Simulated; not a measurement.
# Se2Cu3Cl2O6, a composed functional: a self-consistent calculation at fixed positions

Program: an electronic-structure code (development build), plane waves with its own PAW datasets. The cell is strained, with displaced atoms. It was generated, and needn't be a real material.

## Input

Lengths are in Å, energies in eV and positions fractional. Keys for the starting density, mixing and convergence are left out.

```yaml
crystal:
  lattice:
    - [4.436807, 3.06187, -0.09331]
    - [4.537269, -3.206239, -0.088583]
    - [2.779409, -0.036975, -7.047217]
  atoms:
    - { symbol: Se, position: [0.842584, 0.850717, 0.73809] }
    - { symbol: Se, position: [0.15963, 0.164279, 0.259445] }
    - { symbol: Cu, position: [0.002375, 0.995623, 0.003297] }
    - { symbol: Cu, position: [0.4313, 0.424718, 0.822072] }
    - { symbol: Cu, position: [0.569346, 0.572038, 0.179264] }
    - { symbol: Cl, position: [0.288881, 0.299323, 0.630695] }
    - { symbol: Cl, position: [0.719759, 0.703598, 0.370995] }
    - { symbol: O, position: [0.731145, 0.113936, 0.845966] }
    - { symbol: O, position: [0.88211, 0.267735, 0.154526] }
    - { symbol: O, position: [0.270013, 0.885681, 0.153829] }
    - { symbol: O, position: [0.10346, 0.729, 0.845309] }
    - { symbol: O, position: [0.346684, 0.356437, 0.137753] }
    - { symbol: O, position: [0.659192, 0.654233, 0.85994] }
kpoints:
  mp_grid: { grid: [4, 4, 3], shift: [0.5, 0.0, 0.0] }
magnetization:
  spin_polarized: false
scf:
  occupations: { method: fermi_dirac }
  lower_state_search: "off"
hamiltonian:
  pseudopotentials: { kind: paw }
  xc:
    exchange: { pbe: { weight: 1.0, kappa: 1.146, mu: 0.1574 } }
    correlation: pbe
basis:
  ecutwfc: 420
```

## Result

- Free energy: -36182.6635 eV per cell, -2783.2818 eV per atom (its zero depends on the PAW datasets)
- Energy extrapolated to zero smearing: -36182.5837 eV per cell
- Valence electrons: 139
- k-points at the start of the run: 24
- Spin: not polarised

Electrons near each atom are the smooth valence density's integral over a sphere (radii in Å: Se 1.40, Cu 1.40, Cl 1.28, O 0.95). The spheres may overlap, only waves up to 11 Å⁻¹ are summed, and the values aren't ionic charges.

| Atom | Electrons |
|---|---|
| Se 1 | 17.17 |
| Se 2 | 16.75 |
| Cu 3 | 18.81 |
| Cu 4 | 18.72 |
| Cu 5 | 18.75 |
| Cl 6 | 6.19 |
| Cl 7 | 6.17 |
| O 8 | 5.75 |
| O 9 | 5.73 |
| O 10 | 5.70 |
| O 11 | 5.80 |
| O 12 | 5.87 |
| O 13 | 5.86 |

Long-wave Fourier components of the smooth valence density, as its integral over the cell times exp(-iG·r), in electrons:

| h k l | d, Å | Re | Im |
|---|---|---|---|
| 0 0 1 | 6.989 | 43.0 | -0.32 |
| 0 1 0 | 5.071 | -1.45 | -0.27 |
| 1 0 0 | 4.924 | -0.68 | 0.29 |
| 0 1 1 | 4.655 | -5.71 | 1.07 |
| 1 0 1 | 4.552 | -7.25 | -0.29 |
| 1 1 1 | 4.378 | -20.6 | 0.27 |
| 1 1 0 | 4.139 | 25.7 | 1.68 |
| 0 1 -1 | 3.712 | 13.9 | -0.62 |
| 1 0 -1 | 3.648 | 14.5 | -0.26 |
| 0 0 2 | 3.495 | -35.8 | -0.82 |
| 1 1 2 | 3.392 | -7.92 | -1.97 |
| 0 1 2 | 3.256 | 13.8 | 0.30 |
| 1 0 2 | 3.224 | 12.9 | -0.73 |
| 1 -1 0 | 3.133 | 69.0 | -0.31 |

This state isn't known to be the ground state.
